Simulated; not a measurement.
# Br3, r2SCAN: a self-consistent calculation at fixed positions

Program: an electronic-structure code (development build), plane waves with its own PAW datasets. The cell is a crystal's, with a point defect. It was generated, and needn't be a real material.

## Input

Lengths are in Å, energies in eV and positions fractional. Keys for the starting density, mixing and convergence are left out.

```yaml
crystal:
  lattice:
    - [4.768179, 0.031605, 0.029703]
    - [0.031605, 4.86938, -0.029193]
    - [0.029703, -0.029193, 4.88188]
  atoms:
    - { symbol: Br, position: [0.005986, 0.499655, 0.489859] }
    - { symbol: Br, position: [0.50268, 0.010928, 0.506623] }
    - { symbol: Br, position: [0.503965, 0.50321, 0.000775] }
kpoints:
  mp_grid: { grid: [4, 4, 4], shift: [0.5, 0.0, 0.5] }
magnetization:
  spin_polarized: false
scf:
  occupations: { method: fermi_dirac }
  lower_state_search: "off"
hamiltonian:
  pseudopotentials: { kind: paw }
  xc: r2scan
basis:
  ecutwfc: 500
```

## Result

- Free energy: -8376.4182 eV per cell, -2792.1394 eV per atom (its zero depends on the PAW datasets)
- Energy extrapolated to zero smearing: -8376.3004 eV per cell
- Valence electrons: 21
- k-points at the start of the run: 32
- Spin: not polarised

Electrons near each atom are the smooth valence density's integral over a sphere (radii in Å: Br 1.40). The spheres may overlap, only waves up to 11 Å⁻¹ are summed, and the values aren't ionic charges.

| Atom | Electrons |
|---|---|
| Br 1 | 5.72 |
| Br 2 | 5.72 |
| Br 3 | 5.73 |

Long-wave Fourier components of the smooth valence density, as its integral over the cell times exp(-iG·r), in electrons:

| h k l | d, Å | Re | Im |
|---|---|---|---|
| 0 0 1 | 4.881 | -4.85 | -0.13 |
| 0 1 0 | 4.869 | -4.87 | -0.25 |
| 1 0 0 | 4.768 | -4.81 | 0.02 |
| 0 1 -1 | 3.468 | -3.51 | -0.07 |
| 1 0 1 | 3.432 | -3.46 | -0.19 |
| 1 1 0 | 3.429 | -3.43 | 0.26 |
| 0 1 1 | 3.426 | -3.46 | 0.69 |
| 1 0 -1 | 3.390 | -3.41 | 0.49 |
| 1 -1 0 | 3.384 | -3.41 | -0.06 |
| 1 1 1 | 2.807 | 7.20 | -0.36 |
| 1 1 -1 | 2.805 | 7.20 | -0.44 |
| 1 -1 1 | 2.804 | 7.21 | 0.06 |
| 1 -1 -1 | 2.759 | 6.98 | -0.02 |
| 0 0 2 | 2.441 | 5.04 | 0.06 |

This state isn't known to be the ground state.
